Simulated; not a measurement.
# Ge2GaH, PBEsol: a self-consistent calculation at fixed positions

Program: an electronic-structure code (development build), plane waves with its own PAW datasets. The cell is a known structure type with other elements put in, then strained and with its atoms displaced. It was generated, and needn't be a real material.

## Input

Lengths are in Å, energies in eV and positions fractional. Keys for the starting density, mixing and convergence are left out.

```yaml
crystal:
  lattice:
    - [1.971814, 3.424825, 0.007591]
    - [-1.976237, 3.427379, -0.003281]
    - [0.013017, 0.002979, 4.724426]
  atoms:
    - { symbol: Ge, position: [0.335061, 0.328487, 0.440804] }
    - { symbol: Ge, position: [0.985458, 0.004218, 0.996548] }
    - { symbol: Ga, position: [0.669104, 0.664929, 0.547571] }
    - { symbol: H, position: [0.661958, 0.671684, 0.867852] }
kpoints:
  mp_grid: { grid: [5, 5, 4], shift: [0.0, 0.5, 0.5] }
magnetization:
  spin_polarized: false
scf:
  occupations: { method: gaussian, width: 0.0119 }
  lower_state_search: "off"
hamiltonian:
  pseudopotentials: { kind: paw }
  xc: pbesol
basis:
  ecutwfc: 420
```

## Result

- Free energy: -12263.8445 eV per cell, -3065.9611 eV per atom (its zero depends on the PAW datasets)
- Energy extrapolated to zero smearing: -12263.8445 eV per cell
- Valence electrons: 42
- k-points at the start of the run: 50
- Spin: not polarised

Electrons near each atom are the smooth valence density's integral over a sphere (radii in Å: Ge 1.40, Ga 1.40, H 0.66). The spheres may overlap, only waves up to 11 Å⁻¹ are summed, and the values aren't ionic charges.

| Atom | Electrons |
|---|---|
| Ge 1 | 13.11 |
| Ge 2 | 12.43 |
| Ga 3 | 12.56 |
| H 4 | 0.69 |

Long-wave Fourier components of the smooth valence density, as its integral over the cell times exp(-iG·r), in electrons:

| h k l | d, Å | Re | Im |
|---|---|---|---|
| 0 0 1 | 4.724 | -9.26 | -0.18 |
| 1 1 0 | 3.426 | -0.41 | 0.53 |
| 0 1 0 | 3.423 | 0.02 | -0.41 |
| 1 0 0 | 3.419 | -0.21 | 1.10 |
| 0 1 -1 | 2.777 | 22.8 | 0.30 |
| 1 0 1 | 2.777 | 11.8 | 1.76 |
| 1 1 1 | 2.775 | 23.0 | 0.45 |
| 1 1 -1 | 2.772 | 12.0 | -0.37 |
| 0 1 1 | 2.766 | 11.6 | 0.82 |
| 1 0 -1 | 2.763 | 22.7 | 0.91 |
| 0 0 2 | 2.362 | 20.8 | 2.12 |
| 1 2 0 | 1.978 | 21.6 | 0.66 |
| 2 1 0 | 1.976 | 21.5 | 1.06 |
| 1 -1 0 | 1.974 | 21.5 | 0.40 |

This state isn't known to be the ground state.
